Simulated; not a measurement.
# Rb3S4Cs2, PBE: a self-consistent calculation at fixed positions

Program: an electronic-structure code (development build), plane waves with its own PAW datasets. The cell is a known structure type with other elements put in, at an estimated volume. It was generated, and needn't be a real material.

## Input

Lengths are in Å, energies in eV and positions fractional. Keys for the starting density, mixing and convergence are left out.

```yaml
crystal:
  lattice:
    - [-6.04174, 0.0, 3.554946]
    - [6.04174, 0.0, 3.554946]
    - [0.0, 7.566083, 3.554946]
  atoms:
    - { symbol: Rb, position: [0.0, 0.0, 0.0] }
    - { symbol: S, position: [0.719, 0.049, 0.232] }
    - { symbol: S, position: [0.281, 0.951, 0.768] }
    - { symbol: S, position: [0.951, 0.281, 0.768] }
    - { symbol: S, position: [0.049, 0.719, 0.232] }
    - { symbol: Rb, position: [0.0, 0.5, 0.0] }
    - { symbol: Rb, position: [0.5, 0.0, 0.0] }
    - { symbol: Cs, position: [0.658, 0.658, 0.684] }
    - { symbol: Cs, position: [0.342, 0.342, 0.316] }
kpoints:
  mp_grid: { grid: [3, 3, 3], shift: [0.0, 0.0, 0.0] }
magnetization:
  spin_polarized: false
scf:
  occupations: { method: cold, width: 0.2972 }
  lower_state_search: "off"
hamiltonian:
  pseudopotentials: { kind: paw }
  xc: pbe
basis:
  ecutwfc: 420
```

## Result

- Free energy: -24750.1088 eV per cell, -2750.0121 eV per atom (its zero depends on the PAW datasets)
- Energy extrapolated to zero smearing: -24750.1013 eV per cell
- Valence electrons: 69
- k-points at the start of the run: 8
- Spin: not polarised

Electrons near each atom are the smooth valence density's integral over a sphere (radii in Å: Rb 1.40, S 1.32, Cs 1.40). The spheres may overlap, only waves up to 11 Å⁻¹ are summed, and the values aren't ionic charges.

| Atom | Electrons |
|---|---|
| Rb 1 | 7.74 |
| S 2 | 5.24 |
| S 3 | 5.24 |
| S 4 | 5.24 |
| S 5 | 5.24 |
| Rb 6 | 7.72 |
| Rb 7 | 7.72 |
| Cs 8 | 6.67 |
| Cs 9 | 6.67 |

Long-wave Fourier components of the smooth valence density, as its integral over the cell times exp(-iG·r), in electrons:

| h k l | d, Å | Re | Im |
|---|---|---|---|
| 0 0 1 | 7.566 | 19.5 | 0.00 |
| 1 -1 0 | 6.042 | -4.30 | 0.00 |
| 0 1 0 | 5.680 | 7.89 | 0.00 |
| 0 1 1 | 5.680 | 7.89 | 0.00 |
| 1 0 0 | 5.680 | 7.89 | 0.00 |
| 1 0 1 | 5.680 | 7.89 | 0.00 |
| 1 -1 -1 | 4.721 | -11.8 | 0.00 |
| 1 -1 1 | 4.721 | -11.8 | 0.00 |
| 0 1 -1 | 3.894 | 9.95 | 0.00 |
| 1 0 -1 | 3.894 | 9.95 | 0.00 |
| 0 1 2 | 3.894 | 9.95 | 0.00 |
| 1 0 2 | 3.894 | 9.95 | 0.00 |
| 0 0 2 | 3.783 | -4.69 | 0.00 |
| 1 1 1 | 3.555 | 16.6 | 0.00 |

This state isn't known to be the ground state.
